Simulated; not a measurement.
# Sr2H2Br2, a composed functional: a self-consistent calculation at fixed positions

Program: an electronic-structure code (development build), plane waves with its own PAW datasets. The cell is strained, with displaced atoms. It was generated, and needn't be a real material.

## Input

Lengths are in Å, energies in eV and positions fractional. Keys for the starting density, mixing and convergence are left out.

```yaml
crystal:
  lattice:
    - [4.193232, 0.002992, 0.05739]
    - [0.002992, 4.080869, 0.099182]
    - [0.098348, 0.169966, 7.022826]
  atoms:
    - { symbol: Sr, position: [0.001237, 0.487568, 0.165784] }
    - { symbol: Sr, position: [0.501306, 0.988331, 0.845022] }
    - { symbol: H, position: [0.991555, 0.986767, 0.998512] }
    - { symbol: H, position: [0.498339, 0.512079, 0.005917] }
    - { symbol: Br, position: [0.996711, 0.502175, 0.682908] }
    - { symbol: Br, position: [0.49632, 0.989448, 0.328858] }
kpoints:
  mp_grid: { grid: [4, 5, 3], shift: [0.5, 0.0, 0.0] }
magnetization:
  spin_polarized: false
scf:
  occupations: { method: fermi_dirac }
  lower_state_search: "off"
hamiltonian:
  pseudopotentials: { kind: paw }
  xc: { exchange: rpw86, correlation: pbe }
basis:
  ecutwfc: 420
```

## Result

- Free energy: -12839.2675 eV per cell, -2139.8779 eV per atom (its zero depends on the PAW datasets)
- Energy extrapolated to zero smearing: -12839.2675 eV per cell
- Valence electrons: 36
- k-points at the start of the run: 30
- Spin: not polarised

Electrons near each atom are the smooth valence density's integral over a sphere (radii in Å: Sr 1.40, H 0.66, Br 1.40). The spheres may overlap, only waves up to 11 Å⁻¹ are summed, and the values aren't ionic charges.

| Atom | Electrons |
|---|---|
| Sr 1 | 8.08 |
| Sr 2 | 8.09 |
| H 3 | 0.72 |
| H 4 | 0.72 |
| Br 5 | 6.15 |
| Br 6 | 6.15 |

Long-wave Fourier components of the smooth valence density, as the integral over the cell of the density times exp(-iG·r), in electrons:

| h k l | d, Å | Re | Im |
|---|---|---|---|
| 0 0 1 | 7.015 | 5.61 | -0.13 |
| 1 0 0 | 4.192 | 0.00 | 0.04 |
| 0 1 0 | 4.077 | -0.01 | 0.47 |
| 1 0 1 | 3.643 | -0.30 | -2.46 |
| 0 1 1 | 3.602 | -0.47 | 2.61 |
| 1 0 -1 | 3.555 | 0.15 | 2.58 |
| 0 0 2 | 3.507 | -7.34 | 0.60 |
| 0 1 -1 | 3.453 | 0.60 | -2.58 |
| 1 1 0 | 2.923 | -12.8 | -0.81 |
| 1 -1 0 | 2.922 | -12.7 | 0.81 |
| 1 1 1 | 2.752 | -0.94 | -0.10 |
| 1 0 2 | 2.727 | -0.76 | -11.1 |
| 0 1 2 | 2.725 | 0.12 | 11.3 |
| 1 -1 -1 | 2.712 | -0.93 | 0.35 |

This state isn't known to be the ground state.
